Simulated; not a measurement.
# Rb2Cu2Se8, a composed functional: a self-consistent calculation at fixed positions

Program: an electronic-structure code (development build), plane waves with its own PAW datasets. The cell is a known structure type with other elements put in, at an estimated volume. It was generated, and needn't be a real material.

## Input

Lengths are in Å, energies in eV and positions fractional. Keys for the starting density, mixing and convergence are left out.

```yaml
crystal:
  lattice:
    - [5.651961, 0.0, 0.0]
    - [-2.619116, 7.062586, 0.0]
    - [-1.153105, -3.073684, 8.941911]
  atoms:
    - { symbol: Rb, position: [0.37517, 0.64348, 0.25853] }
    - { symbol: Rb, position: [0.62483, 0.35652, 0.74147] }
    - { symbol: Cu, position: [0.2537, 0.0084, 0.0099] }
    - { symbol: Cu, position: [0.7463, 0.9916, 0.9901] }
    - { symbol: Se, position: [0.0118, 0.0825, 0.8176] }
    - { symbol: Se, position: [0.9882, 0.9175, 0.1824] }
    - { symbol: Se, position: [0.6742, 0.2811, 0.1364] }
    - { symbol: Se, position: [0.3258, 0.7189, 0.8636] }
    - { symbol: Se, position: [0.0858, 0.186, 0.3682] }
    - { symbol: Se, position: [0.9142, 0.814, 0.6318] }
    - { symbol: Se, position: [0.7403, 0.2422, 0.3517] }
    - { symbol: Se, position: [0.2597, 0.7578, 0.6483] }
kpoints:
  mp_grid: { grid: [4, 3, 2], shift: [0.5, 0.0, 0.5] }
magnetization:
  spin_polarized: false
scf:
  occupations: { method: cold, width: 0.1112 }
  lower_state_search: "off"
hamiltonian:
  pseudopotentials: { kind: paw }
  xc: { exchange: r2scan, correlation: pbe }
basis:
  ecutwfc: 500
```

## Result

- Free energy: -63641.0137 eV per cell, -5303.4178 eV per atom (its zero depends on the PAW datasets)
- Energy extrapolated to zero smearing: -63641.0137 eV per cell
- Valence electrons: 184
- k-points at the start of the run: 12
- Spin: not polarised

Electrons near each atom are the smooth valence density's integral over a sphere (radii in Å: Rb 1.40, Cu 1.40, Se 1.40). The spheres may overlap, only waves up to 11 Å⁻¹ are summed, and the values aren't ionic charges.

| Atom | Electrons |
|---|---|
| Rb 1 | 7.47 |
| Rb 2 | 7.47 |
| Cu 3 | 18.62 |
| Cu 4 | 18.62 |
| Se 5 | 15.34 |
| Se 6 | 15.34 |
| Se 7 | 15.35 |
| Se 8 | 15.35 |
| Se 9 | 15.49 |
| Se 10 | 15.49 |
| Se 11 | 15.50 |
| Se 12 | 15.50 |

Long-wave Fourier components of the smooth valence density, as its integral over the cell times exp(-iG·r), in electrons:

| h k l | d, Å | Re | Im |
|---|---|---|---|
| 0 0 1 | 8.942 | 29.6 | 0.00 |
| 0 1 0 | 6.679 | 59.2 | 0.00 |
| 0 1 -1 | 6.450 | 74.3 | 0.00 |
| 1 -1 0 | 5.193 | -2.38 | 0.00 |
| 1 0 0 | 5.152 | 26.9 | 0.00 |
| 1 0 -1 | 4.998 | -32.8 | 0.00 |
| 0 1 1 | 4.672 | -5.26 | 0.00 |
| 1 -1 1 | 4.524 | -3.28 | 0.00 |
| 0 0 2 | 4.471 | -10.1 | 0.00 |
| 1 -1 -1 | 4.457 | 0.57 | 0.00 |
| 0 1 -2 | 4.442 | -7.35 | 0.00 |
| 1 0 1 | 4.072 | 8.30 | 0.00 |
| 1 0 -2 | 3.852 | -18.4 | 0.00 |
| 1 1 -1 | 3.662 | 9.73 | 0.00 |

This state isn't known to be the ground state.
